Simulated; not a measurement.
# SC3N3, a composed functional: a self-consistent calculation at fixed positions

Program: an electronic-structure code (development build), plane waves with its own PAW datasets. The system is an isolated atom, molecule or cluster in a periodic box.

## Input

Lengths are in Å, energies in eV and positions fractional. Keys for the starting density, mixing and convergence are left out.

```yaml
crystal:
  lattice:
    - [12.718167, 0.0, 0.0]
    - [0.0, 11.298741, 0.0]
    - [0.0, 0.0, 10.935746]
  atoms:
    - { symbol: S, position: [0.486573601, 0.546346047, 0.520175541] }
    - { symbol: C, position: [0.375837685, 0.603135157, 0.597082755] }
    - { symbol: "N", position: [0.301790338, 0.635243326, 0.649020764] }
    - { symbol: C, position: [0.615173615, 0.619797359, 0.542378032] }
    - { symbol: "N", position: [0.698209662, 0.660296692, 0.55925009] }
    - { symbol: C, position: [0.475918067, 0.423382281, 0.41670104] }
    - { symbol: "N", position: [0.469860429, 0.339703308, 0.350979236] }
kpoints:
  mp_grid: { grid: [1, 1, 1], shift: [0.0, 0.0, 0.0] }
magnetization:
  spin_polarized: false
scf:
  occupations: { method: cold, width: 0.043 }
  lower_state_search: "off"
hamiltonian:
  pseudopotentials: { kind: paw }
  xc: { exchange: r2scan, correlation: pbesol }
basis:
  ecutwfc: 500
```

## Result

- Free energy: -2813.6202 eV per cell, -401.9457 eV per atom (its zero depends on the PAW datasets)
- Energy extrapolated to zero smearing: -2813.6155 eV per cell
- Valence electrons: 33
- k-points at the start of the run: 1
- Spin: not polarised

Electrons near each atom are the smooth valence density's integral over a sphere (radii in Å: S 1.32, C 1.06, N 1.02). The spheres may overlap, only waves up to 11 Å⁻¹ are summed, and the values aren't ionic charges.

| Atom | Electrons |
|---|---|
| S 1 | 5.87 |
| C 2 | 4.77 |
| N 3 | 5.20 |
| C 4 | 4.66 |
| N 5 | 5.19 |
| C 6 | 4.61 |
| N 7 | 5.12 |

Long-wave Fourier components of the smooth valence density, as its integral over the cell times exp(-iG·r), in electrons:

| h k l | d, Å | Re | Im |
|---|---|---|---|
| 1 0 0 | 12.718 | -22.8 | -2.11 |
| 0 1 0 | 11.299 | -22.8 | 8.40 |
| 0 0 1 | 10.936 | -25.8 | 3.75 |
| 1 1 0 | 8.447 | 15.0 | 0.63 |
| 1 -1 0 | 8.447 | 17.9 | 3.84 |
| 1 0 1 | 8.292 | 19.9 | 0.65 |
| 1 0 -1 | 8.292 | 16.1 | -1.42 |
| 0 1 1 | 7.858 | 7.56 | -10.5 |
| 0 1 -1 | 7.858 | 28.8 | -4.90 |
| 1 1 1 | 6.685 | -5.80 | 4.19 |
| 1 1 -1 | 6.685 | -16.2 | -0.40 |
| 1 -1 1 | 6.685 | -24.2 | -5.70 |
| 1 -1 -1 | 6.685 | -7.39 | -0.27 |
| 2 0 0 | 6.359 | 5.27 | 3.56 |

This state isn't known to be the ground state.
